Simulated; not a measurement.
# Ta2Rh2, a composed functional: a self-consistent calculation at fixed positions

Program: an electronic-structure code (development build), plane waves with its own PAW datasets. The cell is a known structure type with other elements put in, at an estimated volume. It was generated, and needn't be a real material.

## Input

Lengths are in Å, energies in eV and positions fractional. Keys for the starting density, mixing and convergence are left out.

```yaml
crystal:
  lattice:
    - [4.59949638, 0.0, 0.0]
    - [0.0, 2.86882127, 0.0]
    - [0.0, 0.0, 4.90340959]
  atoms:
    - { symbol: Ta, position: [0.25, 0.0, 0.182] }
    - { symbol: Ta, position: [0.75, 0.0, 0.818] }
    - { symbol: Rh, position: [0.25, 0.5, 0.672] }
    - { symbol: Rh, position: [0.75, 0.5, 0.328] }
kpoints:
  mp_grid: { grid: [4, 6, 4], shift: [0.0, 0.5, 0.5] }
magnetization:
  spin_polarized: false
scf:
  occupations: { method: cold, width: 0.1402 }
  lower_state_search: "off"
hamiltonian:
  pseudopotentials: { kind: paw }
  xc: { exchange: r2scan, correlation: pbe }
basis:
  ecutwfc: 500
```

## Result

- Free energy: -32715.2674 eV per cell, -8178.8169 eV per atom (its zero depends on the PAW datasets)
- Energy extrapolated to zero smearing: -32715.2651 eV per cell
- Valence electrons: 60
- k-points at the start of the run: 18
- Spin: not polarised

Electrons near each atom are the smooth valence density's integral over a sphere (radii in Å: Ta 1.40, Rh 1.40). The spheres may overlap, only waves up to 11 Å⁻¹ are summed, and the values aren't ionic charges.

| Atom | Electrons |
|---|---|
| Ta 1 | 11.23 |
| Ta 2 | 11.23 |
| Rh 3 | 16.47 |
| Rh 4 | 16.47 |

Long-wave Fourier components of the smooth valence density, as the integral over the cell of the density times exp(-iG·r), in electrons:

| h k l | d, Å | Re | Im |
|---|---|---|---|
| 0 0 1 | 4.903 | -5.18 | 0.00 |
| 1 0 1 | 3.355 | 7.19 | 0.00 |
| 1 0 -1 | 3.355 | -7.19 | 0.00 |
| 0 1 0 | 2.869 | -8.33 | 0.00 |
| 0 1 1 | 2.476 | 12.4 | 0.00 |
| 0 1 -1 | 2.476 | 12.4 | 0.00 |
| 0 0 2 | 2.452 | -16.4 | 0.00 |
| 2 0 0 | 2.300 | -25.1 | 0.00 |
| 1 1 1 | 2.180 | -20.6 | 0.00 |
| 1 1 -1 | 2.180 | 20.6 | 0.00 |
| 1 -1 1 | 2.180 | -20.6 | 0.00 |
| 1 -1 -1 | 2.180 | 20.6 | 0.00 |
| 1 0 2 | 2.163 | -18.4 | 0.00 |
| 1 0 -2 | 2.163 | 18.4 | 0.00 |

This state isn't known to be the ground state.
